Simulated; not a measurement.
# F6SrTl2Rh, r2SCAN: a self-consistent calculation at fixed positions

Program: an electronic-structure code (development build), plane waves with its own PAW datasets. The cell is a known structure type with other elements put in, at an estimated volume. It was generated, and needn't be a real material.

## Input

Lengths are in Å, energies in eV and positions fractional. Keys for the starting density, mixing and convergence are left out.

```yaml
crystal:
  lattice:
    - [0.0, 4.35464787, 4.35464787]
    - [4.35464787, 0.0, 4.35464787]
    - [4.35464787, 4.35464787, 0.0]
  atoms:
    - { symbol: F, position: [0.767, 0.233, 0.233] }
    - { symbol: F, position: [0.233, 0.767, 0.233] }
    - { symbol: F, position: [0.233, 0.767, 0.767] }
    - { symbol: F, position: [0.767, 0.233, 0.767] }
    - { symbol: F, position: [0.233, 0.233, 0.767] }
    - { symbol: F, position: [0.767, 0.767, 0.233] }
    - { symbol: Sr, position: [0.5, 0.5, 0.5] }
    - { symbol: Tl, position: [0.25, 0.25, 0.25] }
    - { symbol: Tl, position: [0.75, 0.75, 0.75] }
    - { symbol: Rh, position: [0.0, 0.0, 0.0] }
kpoints:
  mp_grid: { grid: [4, 4, 4], shift: [0.0, 0.0, 0.0] }
magnetization:
  spin_polarized: false
scf:
  occupations: { method: cold, width: 0.1199 }
  lower_state_search: "off"
hamiltonian:
  pseudopotentials: { kind: paw }
  xc: r2scan
basis:
  ecutwfc: 500
```

## Result

- Free energy: -37751.6937 eV per cell, -3775.1694 eV per atom (its zero depends on the PAW datasets)
- Energy extrapolated to zero smearing: -37751.6859 eV per cell
- Valence electrons: 95
- k-points at the start of the run: 8
- Spin: not polarised

Electrons near each atom are the smooth valence density's integral over a sphere (radii in Å: F 0.96, Sr 1.40, Tl 1.40, Rh 1.40). The spheres may overlap, only waves up to 11 Å⁻¹ are summed, and the values aren't ionic charges.

| Atom | Electrons |
|---|---|
| F 1 | 6.74 |
| F 2 | 6.74 |
| F 3 | 6.74 |
| F 4 | 6.74 |
| F 5 | 6.74 |
| F 6 | 6.74 |
| Sr 7 | 8.20 |
| Tl 8 | 11.11 |
| Tl 9 | 11.11 |
| Rh 10 | 16.46 |

Long-wave Fourier components of the smooth valence density, as its integral over the cell times exp(-iG·r), in electrons:

| h k l | d, Å | Re | Im |
|---|---|---|---|
| 0 0 1 | 5.028 | 11.0 | 0.00 |
| 0 1 0 | 5.028 | 11.0 | 0.00 |
| 1 0 0 | 5.028 | 11.0 | 0.00 |
| 1 1 1 | 5.028 | 11.0 | 0.00 |
| 0 1 1 | 4.355 | 14.2 | 0.00 |
| 1 0 1 | 4.355 | 14.2 | 0.00 |
| 1 1 0 | 4.355 | 14.2 | 0.00 |
| 0 1 -1 | 3.079 | 19.2 | 0.00 |
| 1 0 -1 | 3.079 | 19.2 | 0.00 |
| 1 1 2 | 3.079 | 19.2 | 0.00 |
| 1 2 1 | 3.079 | 19.2 | 0.00 |
| 1 -1 0 | 3.079 | 19.2 | 0.00 |
| 2 1 1 | 3.079 | 19.2 | 0.00 |
| 1 1 -1 | 2.626 | 4.46 | 0.00 |

This state isn't known to be the ground state.
